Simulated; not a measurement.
# Co2Sb2S2, PBEsol: a self-consistent calculation at fixed positions

Program: an electronic-structure code (development build), plane waves with its own PAW datasets. The cell matches entry 9004093 of the Crystallography Open Database, at 1.003 times its volume per atom.

## Input

Lengths are in Å, energies in eV and positions fractional. Keys for the starting density, mixing and convergence are left out.

```yaml
crystal:
  lattice:
    - [4.87791081, 0.0, 0.0]
    - [0.0, 5.85789741, 0.0]
    - [0.0, 0.0, 3.611636]
  atoms:
    - { symbol: Co, position: [0.2806, 0.0, 0.0] }
    - { symbol: Co, position: [0.7194, 0.5, 0.5] }
    - { symbol: Sb, position: [0.0412, 0.374, 0.0] }
    - { symbol: Sb, position: [0.9588, 0.874, 0.5] }
    - { symbol: S, position: [0.454, 0.6337, 0.0] }
    - { symbol: S, position: [0.546, 0.1337, 0.5] }
kpoints:
  mp_grid: { grid: [4, 3, 5], shift: [0.5, 0.5, 0.0] }
magnetization:
  spin_polarized: false
scf:
  occupations: { method: fermi_dirac }
  lower_state_search: "off"
hamiltonian:
  pseudopotentials: { kind: paw }
  xc: pbesol
basis:
  ecutwfc: 420
```

## Result

- Free energy: -24774.5746 eV per cell, -4129.0958 eV per atom (its zero depends on the PAW datasets)
- Energy extrapolated to zero smearing: -24774.5502 eV per cell
- Valence electrons: 76
- k-points at the start of the run: 12
- Spin: not polarised

Electrons near each atom are the smooth valence density's integral over a sphere (radii in Å: Co 1.39, Sb 1.40, S 1.32). The spheres may overlap, only waves up to 11 Å⁻¹ are summed, and the values aren't ionic charges.

| Atom | Electrons |
|---|---|
| Co 1 | 17.12 |
| Co 2 | 17.12 |
| Sb 3 | 13.23 |
| Sb 4 | 13.23 |
| S 5 | 5.41 |
| S 6 | 5.41 |

Long-wave Fourier components of the smooth valence density, as its integral over the cell times exp(-iG·r), in electrons:

| h k l | d, Å | Re | Im |
|---|---|---|---|
| 1 0 0 | 4.878 | 8.92 | 0.00 |
| 1 1 0 | 3.748 | -2.31 | -22.3 |
| 1 -1 0 | 3.748 | 2.31 | -22.3 |
| 0 1 1 | 3.074 | 9.34 | -8.88 |
| 0 1 -1 | 3.074 | 9.34 | -8.88 |
| 0 2 0 | 2.929 | 24.2 | 12.4 |
| 1 0 1 | 2.903 | 0.00 | -30.2 |
| 1 0 -1 | 2.903 | 0.00 | -30.2 |
| 1 1 1 | 2.601 | -12.4 | -13.4 |
| 1 1 -1 | 2.601 | -12.4 | -13.4 |
| 1 -1 1 | 2.601 | -12.4 | 13.4 |
| 1 -1 -1 | 2.601 | -12.4 | 13.4 |
| 1 2 0 | 2.511 | -4.06 | 17.9 |
| 1 -2 0 | 2.511 | -4.06 | -17.9 |

This state isn't known to be the ground state.
